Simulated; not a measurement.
# Zn6Sn4, r2SCAN: a self-consistent calculation at fixed positions

Program: an electronic-structure code (development build), plane waves with its own PAW datasets. The cell is a known structure type with other elements put in, then strained and with its atoms displaced. It was generated, and needn't be a real material.

## Input

Lengths are in Å, energies in eV and positions fractional. Keys for the starting density, mixing and convergence are left out.

```yaml
crystal:
  lattice:
    - [6.232927, -0.192071, -0.263487]
    - [-0.192071, 6.25342, 0.06916]
    - [-0.263487, 0.06916, 6.015124]
  atoms:
    - { symbol: Zn, position: [0.970584, 0.495745, 0.489406] }
    - { symbol: Zn, position: [0.97746, 0.527995, 0.946886] }
    - { symbol: Zn, position: [0.468217, 0.989836, 0.516313] }
    - { symbol: Zn, position: [0.949497, 0.958185, 0.467203] }
    - { symbol: Zn, position: [0.466997, 0.02378, 0.921554] }
    - { symbol: Zn, position: [0.532667, 0.469463, 0.971229] }
    - { symbol: Sn, position: [0.277582, 0.253777, 0.216499] }
    - { symbol: Sn, position: [0.283586, 0.734812, 0.7292] }
    - { symbol: Sn, position: [0.771046, 0.721102, 0.254017] }
    - { symbol: Sn, position: [0.773747, 0.262972, 0.717833] }
kpoints:
  mp_grid: { grid: [3, 3, 3], shift: [0.0, 0.0, 0.0] }
magnetization:
  spin_polarized: false
scf:
  occupations: { method: fermi_dirac }
  lower_state_search: "off"
hamiltonian:
  pseudopotentials: { kind: paw }
  xc: r2scan
basis:
  ecutwfc: 500
```

## Result

- Free energy: -44102.8224 eV per cell, -4410.2822 eV per atom (its zero depends on the PAW datasets)
- Energy extrapolated to zero smearing: -44102.7616 eV per cell
- Valence electrons: 128
- k-points at the start of the run: 14
- Spin: not polarised

Electrons near each atom are the smooth valence density's integral over a sphere (radii in Å: Zn 1.40, Sn 1.40). The spheres may overlap, only waves up to 11 Å⁻¹ are summed, and the values aren't ionic charges.

| Atom | Electrons |
|---|---|
| Zn 1 | 11.56 |
| Zn 2 | 11.32 |
| Zn 3 | 11.44 |
| Zn 4 | 11.42 |
| Zn 5 | 11.39 |
| Zn 6 | 11.35 |
| Sn 7 | 12.25 |
| Sn 8 | 12.56 |
| Sn 9 | 12.61 |
| Sn 10 | 12.53 |

Long-wave Fourier components of the smooth valence density, as its integral over the cell times exp(-iG·r), in electrons:

| h k l | d, Å | Re | Im |
|---|---|---|---|
| 0 1 0 | 6.244 | -4.77 | 1.26 |
| 1 0 0 | 6.207 | -1.39 | 4.94 |
| 0 0 1 | 5.998 | -3.48 | 8.66 |
| 1 -1 0 | 4.540 | -19.7 | -13.9 |
| 1 0 -1 | 4.509 | -20.2 | 2.41 |
| 0 1 1 | 4.366 | -18.3 | -6.40 |
| 0 1 -1 | 4.286 | -19.9 | -5.78 |
| 1 1 0 | 4.275 | -20.8 | -1.69 |
| 1 0 1 | 4.141 | -16.7 | -11.3 |
| 1 -1 -1 | 3.760 | 11.2 | 37.1 |
| 1 1 -1 | 3.559 | -7.91 | -28.6 |
| 1 -1 1 | 3.495 | 1.95 | -50.3 |
| 1 1 1 | 3.409 | 3.70 | 27.7 |
| 0 2 0 | 3.122 | 15.9 | 0.80 |

This state isn't known to be the ground state.
